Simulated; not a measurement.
# Rb2Au2O3, PBE: a self-consistent calculation at fixed positions

Program: an electronic-structure code (development build), plane waves with its own PAW datasets. The cell is a crystal's, with a point defect. It was generated, and needn't be a real material.

## Input

Lengths are in Å, energies in eV and positions fractional. Keys for the starting density, mixing and convergence are left out.

```yaml
crystal:
  lattice:
    - [4.436139, -0.002973, 0.028602]
    - [2.222409, -6.613284, 0.15169]
    - [-0.04174, 0.137353, -6.42711]
  atoms:
    - { symbol: Rb, position: [0.244527, 0.364673, 0.750984] }
    - { symbol: Rb, position: [0.666518, 0.654779, 0.263174] }
    - { symbol: Au, position: [0.975348, 0.011883, 0.765582] }
    - { symbol: Au, position: [0.020481, 0.977304, 0.213427] }
    - { symbol: O, position: [0.147561, 0.762501, 0.00644] }
    - { symbol: O, position: [0.84471, 0.225638, 0.514787] }
    - { symbol: O, position: [0.128533, 0.75066, 0.491482] }
kpoints:
  mp_grid: { grid: [4, 3, 3], shift: [0.0, 0.0, 0.0] }
magnetization:
  spin_polarized: false
scf:
  occupations: { method: fermi_dirac }
  lower_state_search: "off"
hamiltonian:
  pseudopotentials: { kind: paw }
  xc: pbe
basis:
  ecutwfc: 420
```

## Result

- Free energy: -34530.3575 eV per cell, -4932.9082 eV per atom (its zero depends on the PAW datasets)
- Energy extrapolated to zero smearing: -34530.3131 eV per cell
- Valence electrons: 74
- k-points at the start of the run: 19
- Spin: not polarised

Electrons near each atom are the smooth valence density's integral over a sphere (radii in Å: Rb 1.40, Au 1.40, O 0.95). The spheres may overlap, only waves up to 11 Å⁻¹ are summed, and the values aren't ionic charges.

| Atom | Electrons |
|---|---|
| Rb 1 | 7.48 |
| Rb 2 | 7.51 |
| Au 3 | 17.61 |
| Au 4 | 17.82 |
| O 5 | 5.55 |
| O 6 | 5.42 |
| O 7 | 5.38 |

Long-wave Fourier components of the smooth valence density, as its integral over the cell times exp(-iG·r), in electrons:

| h k l | d, Å | Re | Im |
|---|---|---|---|
| 0 1 0 | 6.607 | 26.1 | 7.49 |
| 0 0 1 | 6.423 | -0.90 | 0.41 |
| 0 1 -1 | 4.705 | -9.28 | 5.33 |
| 0 1 1 | 4.511 | 18.7 | 5.12 |
| 1 1 0 | 4.206 | 35.0 | 3.93 |
| 1 0 0 | 4.204 | 35.7 | -3.97 |
| 1 1 -1 | 3.561 | 8.81 | 3.26 |
| 1 0 1 | 3.519 | 6.30 | -2.06 |
| 1 0 -1 | 3.516 | -3.61 | -7.82 |
| 1 1 1 | 3.478 | -7.32 | 0.49 |
| 0 2 0 | 3.304 | 8.14 | 1.05 |
| 0 0 2 | 3.211 | -18.2 | -2.94 |
| 1 2 0 | 3.127 | 26.0 | 6.14 |
| 1 -1 0 | 3.124 | 20.8 | -0.74 |

This state isn't known to be the ground state.
